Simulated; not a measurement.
# Cs2Te6Ge, RPBE with spin-orbit coupling: a self-consistent calculation at fixed positions

Program: an electronic-structure code (development build), plane waves with its own PAW datasets. The cell is a known structure type with other elements put in, then strained and with its atoms displaced. It was generated, and needn't be a real material.

## Input

Lengths are in Å, energies in eV and positions fractional. Keys for the starting density, mixing and convergence are left out.

```yaml
crystal:
  lattice:
    - [7.016773, -0.121297, 0.020891]
    - [-3.613433, 6.383916, -0.038869]
    - [0.017194, -0.027012, 6.10164]
  atoms:
    - { symbol: Cs, position: [0.268028, 0.643029, 0.722187] }
    - { symbol: Cs, position: [0.689805, 0.389527, 0.247566] }
    - { symbol: Te, position: [0.16887, 0.851513, 0.202524] }
    - { symbol: Te, position: [0.174159, 0.306391, 0.204368] }
    - { symbol: Te, position: [0.733808, 0.869955, 0.206498] }
    - { symbol: Te, position: [0.819496, 0.14125, 0.788196] }
    - { symbol: Te, position: [0.328652, 0.17035, 0.818432] }
    - { symbol: Te, position: [0.846211, 0.728646, 0.795886] }
    - { symbol: Ge, position: [0.997262, 0.980445, 0.022472] }
kpoints:
  mp_grid: { grid: [3, 3, 3], shift: [0.0, 0.0, 0.0] }
magnetization:
  noncollinear: true
  spin_orbit: true
scf:
  occupations: { method: fermi_dirac, width: 0.02 }
hamiltonian:
  pseudopotentials: { kind: paw_fr }
  xc: rpbe
basis:
  ecutwfc: 420
```

## Result

- Free energy: -57605.8266 eV per cell, -6400.6474 eV per atom (its zero depends on the PAW datasets)
- Energy extrapolated to zero smearing: -57605.8228 eV per cell
- Valence electrons: 128
- k-points at the start of the run: 14
- Spin: spinor wavefunctions, with every site's spin moment under 0.01 μB

Electrons near each atom are the smooth valence density's integral over a sphere (radii in Å: Cs 1.40, Te 1.40, Ge 1.40). The spheres may overlap, only waves up to 11 Å⁻¹ are summed, and the values aren't ionic charges.

| Atom | Electrons |
|---|---|
| Cs 1 | 6.76 |
| Cs 2 | 6.77 |
| Te 3 | 14.45 |
| Te 4 | 14.28 |
| Te 5 | 14.73 |
| Te 6 | 14.17 |
| Te 7 | 14.22 |
| Te 8 | 14.53 |
| Ge 9 | 15.53 |

Long-wave Fourier components of the smooth valence density, as its integral over the cell times exp(-iG·r), in electrons:

| h k l | d, Å | Re | Im |
|---|---|---|---|
| 0 1 0 | 6.320 | 29.7 | 1.56 |
| 1 -1 0 | 6.223 | 30.1 | -3.41 |
| 0 0 1 | 6.101 | 36.0 | -2.41 |
| 1 0 0 | 6.047 | 28.1 | 0.92 |
| 0 1 -1 | 4.409 | 11.6 | -0.07 |
| 1 -1 1 | 4.377 | 23.4 | -8.98 |
| 0 1 1 | 4.371 | 25.7 | -1.05 |
| 1 -1 -1 | 4.337 | 14.2 | 0.73 |
| 1 0 1 | 4.296 | 5.50 | -4.42 |
| 1 0 -1 | 4.294 | 24.6 | 2.98 |
| 1 -2 0 | 3.667 | -0.04 | -1.21 |
| 1 1 0 | 3.559 | -1.08 | 13.0 |
| 2 -1 0 | 3.507 | -2.51 | 5.52 |
| 0 2 0 | 3.160 | -18.1 | 7.61 |

This state isn't known to be the ground state.
